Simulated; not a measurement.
# Ag4Hg2S4, PBE: a self-consistent calculation at fixed positions

Program: an electronic-structure code (development build), plane waves with its own PAW datasets. The cell is a slab in vacuum. It was generated, and needn't be a real material.

## Input

Lengths are in Å, energies in eV and positions fractional. Keys for the starting density, mixing and convergence are left out.

```yaml
crystal:
  lattice:
    - [8.899314, 0.0, 0.0]
    - [0.119729, 8.169339, 0.0]
    - [0.0, 0.0, 10.593125]
  atoms:
    - { symbol: Ag, position: [0.746207, 0.153518, 0.132855] }
    - { symbol: Ag, position: [0.20174, 0.650915, 0.258269] }
    - { symbol: Ag, position: [0.541095, 0.850338, 0.115751] }
    - { symbol: Ag, position: [0.412887, 0.354019, 0.268674] }
    - { symbol: Hg, position: [0.139606, 0.006204, 0.121293] }
    - { symbol: Hg, position: [0.810443, 0.509318, 0.262956] }
    - { symbol: S, position: [0.052798, 0.378823, 0.241415] }
    - { symbol: S, position: [0.896123, 0.873893, 0.142497] }
    - { symbol: S, position: [0.241603, 0.629142, 0.011079] }
    - { symbol: S, position: [0.387668, 0.128535, 0.107053] }
kpoints:
  mp_grid: { grid: [2, 3, 1], shift: [0.0, 0.5, 0.0] }
magnetization:
  spin_polarized: false
scf:
  occupations: { method: methfessel_paxton, width: 0.0776 }
  lower_state_search: "off"
hamiltonian:
  pseudopotentials: { kind: paw }
  xc: pbe
basis:
  ecutwfc: 420
```

## Result

- Free energy: -61590.6548 eV per cell, -6159.0655 eV per atom (its zero depends on the PAW datasets)
- Energy extrapolated to zero smearing: -61590.6559 eV per cell
- Valence electrons: 140
- k-points at the start of the run: 4
- Spin: not polarised

Electrons near each atom are the smooth valence density's integral over a sphere (radii in Å: Ag 1.40, Hg 1.40, S 1.32). The spheres may overlap, only waves up to 11 Å⁻¹ are summed, and the values aren't ionic charges.

| Atom | Electrons |
|---|---|
| Ag 1 | 17.78 |
| Ag 2 | 17.83 |
| Ag 3 | 17.76 |
| Ag 4 | 17.81 |
| Hg 5 | 18.52 |
| Hg 6 | 18.48 |
| S 7 | 5.10 |
| S 8 | 5.12 |
| S 9 | 4.89 |
| S 10 | 5.18 |

Long-wave Fourier components of the smooth valence density, as its integral over the cell times exp(-iG·r), in electrons:

| h k l | d, Å | Re | Im |
|---|---|---|---|
| 0 0 1 | 10.593 | 49.2 | -108 |
| 1 0 0 | 8.898 | -3.03 | -8.52 |
| 0 1 0 | 8.169 | -0.66 | 0.57 |
| 1 0 1 | 6.814 | -7.76 | 0.14 |
| 1 0 -1 | 6.814 | 0.61 | -1.27 |
| 0 1 1 | 6.469 | 28.3 | 14.9 |
| 0 1 -1 | 6.469 | 34.4 | -6.51 |
| 1 1 0 | 6.062 | 10.2 | 7.03 |
| 1 -1 0 | 5.974 | -15.7 | -3.28 |
| 0 0 2 | 5.297 | -47.9 | -51.4 |
| 1 1 1 | 5.262 | 13.7 | -12.0 |
| 1 1 -1 | 5.262 | -0.90 | 0.91 |
| 1 -1 1 | 5.204 | -14.4 | 20.1 |
| 1 -1 -1 | 5.204 | 0.50 | -1.68 |

This state isn't known to be the ground state.
